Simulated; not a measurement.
# Ni4S2O10, a composed functional: a self-consistent calculation at fixed positions

Program: an electronic-structure code (development build), plane waves with its own PAW datasets. The cell is a known structure type with other elements put in, at an estimated volume. It was generated, and needn't be a real material.

## Input

Lengths are in Å, energies in eV and positions fractional. Keys for the starting density, mixing and convergence are left out.

```yaml
crystal:
  lattice:
    - [4.62113035, 3.11642678, 0.0]
    - [4.62113035, -3.11642678, 0.0]
    - [-0.59041928, -3.11642678, -6.36611261]
  atoms:
    - { symbol: Ni, position: [0.5, 0.0, 0.0] }
    - { symbol: Ni, position: [0.0, 0.5, 0.0] }
    - { symbol: Ni, position: [0.8539, 0.0721, 0.7818] }
    - { symbol: Ni, position: [0.1461, 0.9279, 0.2182] }
    - { symbol: S, position: [0.2867, 0.6024, 0.6843] }
    - { symbol: S, position: [0.7133, 0.3976, 0.3157] }
    - { symbol: O, position: [0.4806, 0.7038, 0.7768] }
    - { symbol: O, position: [0.5194, 0.2962, 0.2232] }
    - { symbol: O, position: [0.8354, 0.2947, 0.5407] }
    - { symbol: O, position: [0.1646, 0.7053, 0.4593] }
    - { symbol: O, position: [0.1297, 0.1514, 0.9783] }
    - { symbol: O, position: [0.8703, 0.8486, 0.0217] }
    - { symbol: O, position: [0.4324, 0.301, 0.7502] }
    - { symbol: O, position: [0.9488, 0.3178, 0.2498] }
    - { symbol: O, position: [0.5676, 0.699, 0.2498] }
    - { symbol: O, position: [0.0512, 0.6822, 0.7502] }
kpoints:
  mp_grid: { grid: [4, 4, 3], shift: [0.5, 0.5, 0.5] }
magnetization:
  spin_polarized: false
scf:
  occupations: { method: fermi_dirac }
  lower_state_search: "off"
hamiltonian:
  pseudopotentials: { kind: paw }
  xc: { exchange: { b88: 0.4, rpw86: 0.6 }, correlation: pbesol }
basis:
  ecutwfc: 420
```

## Result

- Free energy: -31002.4250 eV per cell, -1937.6516 eV per atom (its zero depends on the PAW datasets)
- Energy extrapolated to zero smearing: -31002.2240 eV per cell
- Valence electrons: 144
- k-points at the start of the run: 24
- Spin: not polarised

Electrons near each atom are the smooth valence density's integral over a sphere (radii in Å: Ni 1.38, S 1.32, O 0.95). The spheres may overlap, only waves up to 11 Å⁻¹ are summed, and the values aren't ionic charges.

| Atom | Electrons |
|---|---|
| Ni 1 | 17.98 |
| Ni 2 | 17.98 |
| Ni 3 | 17.98 |
| Ni 4 | 17.98 |
| S 5 | 10.69 |
| S 6 | 10.69 |
| O 7 | 5.99 |
| O 8 | 5.99 |
| O 9 | 6.05 |
| O 10 | 6.05 |
| O 11 | 5.73 |
| O 12 | 5.73 |
| O 13 | 5.99 |
| O 14 | 5.99 |
| O 15 | 5.99 |
| O 16 | 5.99 |

Long-wave Fourier components of the smooth valence density, as its integral over the cell times exp(-iG·r), in electrons:

| h k l | d, Å | Re | Im |
|---|---|---|---|
| 0 0 1 | 6.366 | 38.2 | 0.00 |
| 0 1 0 | 4.871 | 14.4 | 0.00 |
| 1 0 -1 | 4.871 | 14.4 | 0.00 |
| 0 1 1 | 4.699 | 19.8 | 0.00 |
| 1 0 0 | 4.699 | 19.8 | 0.00 |
| 1 1 0 | 4.601 | 9.73 | 0.00 |
| 1 1 -1 | 3.904 | -9.93 | 0.00 |
| 1 1 1 | 3.576 | -56.6 | 0.00 |
| 1 0 -2 | 3.365 | 10.5 | 0.00 |
| 0 1 -1 | 3.365 | 10.5 | 0.00 |
| 0 1 2 | 3.198 | -6.48 | 0.00 |
| 1 0 1 | 3.198 | -6.48 | 0.00 |
| 0 0 2 | 3.183 | -11.4 | 0.00 |
| 1 -1 -1 | 3.116 | 18.7 | 0.00 |

This state isn't known to be the ground state.
